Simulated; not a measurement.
# RhCs2F6, a composed functional: a self-consistent calculation at fixed positions

Program: an electronic-structure code (development build), plane waves with its own PAW datasets. The cell is a known structure type with other elements put in, at an estimated volume. It was generated, and needn't be a real material.

## Input

Lengths are in Å, energies in eV and positions fractional. Keys for the starting density, mixing and convergence are left out.

```yaml
crystal:
  lattice:
    - [6.299765, 0.0, 0.0]
    - [-3.149883, 5.45576, 0.0]
    - [0.0, 0.0, 5.054668]
  atoms:
    - { symbol: Rh, position: [0.0, 0.0, 0.5] }
    - { symbol: Cs, position: [0.6667, 0.3333, 0.19957] }
    - { symbol: Cs, position: [0.3333, 0.6667, 0.80043] }
    - { symbol: F, position: [0.1497, 0.2995, 0.2862] }
    - { symbol: F, position: [0.7005, 0.8502, 0.2862] }
    - { symbol: F, position: [0.1498, 0.8503, 0.2862] }
    - { symbol: F, position: [0.2995, 0.1497, 0.7138] }
    - { symbol: F, position: [0.8502, 0.7005, 0.7138] }
    - { symbol: F, position: [0.8503, 0.1498, 0.7138] }
kpoints:
  mp_grid: { grid: [4, 4, 4], shift: [0.0, 0.0, 0.5] }
magnetization:
  spin_polarized: false
scf:
  occupations: { method: fermi_dirac }
  lower_state_search: "off"
hamiltonian:
  pseudopotentials: { kind: paw }
  xc:
    exchange: { pbe: { weight: 1.0, kappa: 1.174, mu: 0.2247 } }
    correlation: { pbe: { weight: 1.0, beta: 0.0686 } }
basis:
  ecutwfc: 420
```

## Result

- Free energy: -22637.5418 eV per cell, -2515.2824 eV per atom (its zero depends on the PAW datasets)
- Energy extrapolated to zero smearing: -22637.4102 eV per cell
- Valence electrons: 77
- k-points at the start of the run: 20
- Spin: not polarised

Electrons near each atom are the smooth valence density's integral over a sphere (radii in Å: Rh 1.40, Cs 1.40, F 0.96). The spheres may overlap, only waves up to 11 Å⁻¹ are summed, and the values aren't ionic charges.

| Atom | Electrons |
|---|---|
| Rh 1 | 16.66 |
| Cs 2 | 6.71 |
| Cs 3 | 6.71 |
| F 4 | 6.68 |
| F 5 | 6.68 |
| F 6 | 6.68 |
| F 7 | 6.68 |
| F 8 | 6.68 |
| F 9 | 6.68 |

Long-wave Fourier components of the smooth valence density, as the integral over the cell of the density times exp(-iG·r), in electrons:

| h k l | d, Å | Re | Im |
|---|---|---|---|
| 0 1 0 | 5.456 | 19.5 | 0.00 |
| 1 0 0 | 5.456 | 19.5 | 0.00 |
| 1 -1 0 | 5.456 | 19.5 | 0.00 |
| 0 0 1 | 5.055 | -19.0 | 0.00 |
| 0 1 1 | 3.708 | -14.9 | 0.00 |
| 0 1 -1 | 3.708 | -16.4 | 0.00 |
| 1 0 1 | 3.708 | -16.4 | 0.00 |
| 1 0 -1 | 3.708 | -14.9 | 0.00 |
| 1 -1 1 | 3.708 | -14.9 | 0.00 |
| 1 -1 -1 | 3.708 | -16.4 | 0.00 |
| 1 1 0 | 3.150 | 7.28 | -0.01 |
| 1 -2 0 | 3.150 | 7.28 | -0.01 |
| 2 -1 0 | 3.150 | 7.28 | 0.01 |
| 0 2 0 | 2.728 | -7.59 | 0.00 |

This state isn't known to be the ground state.
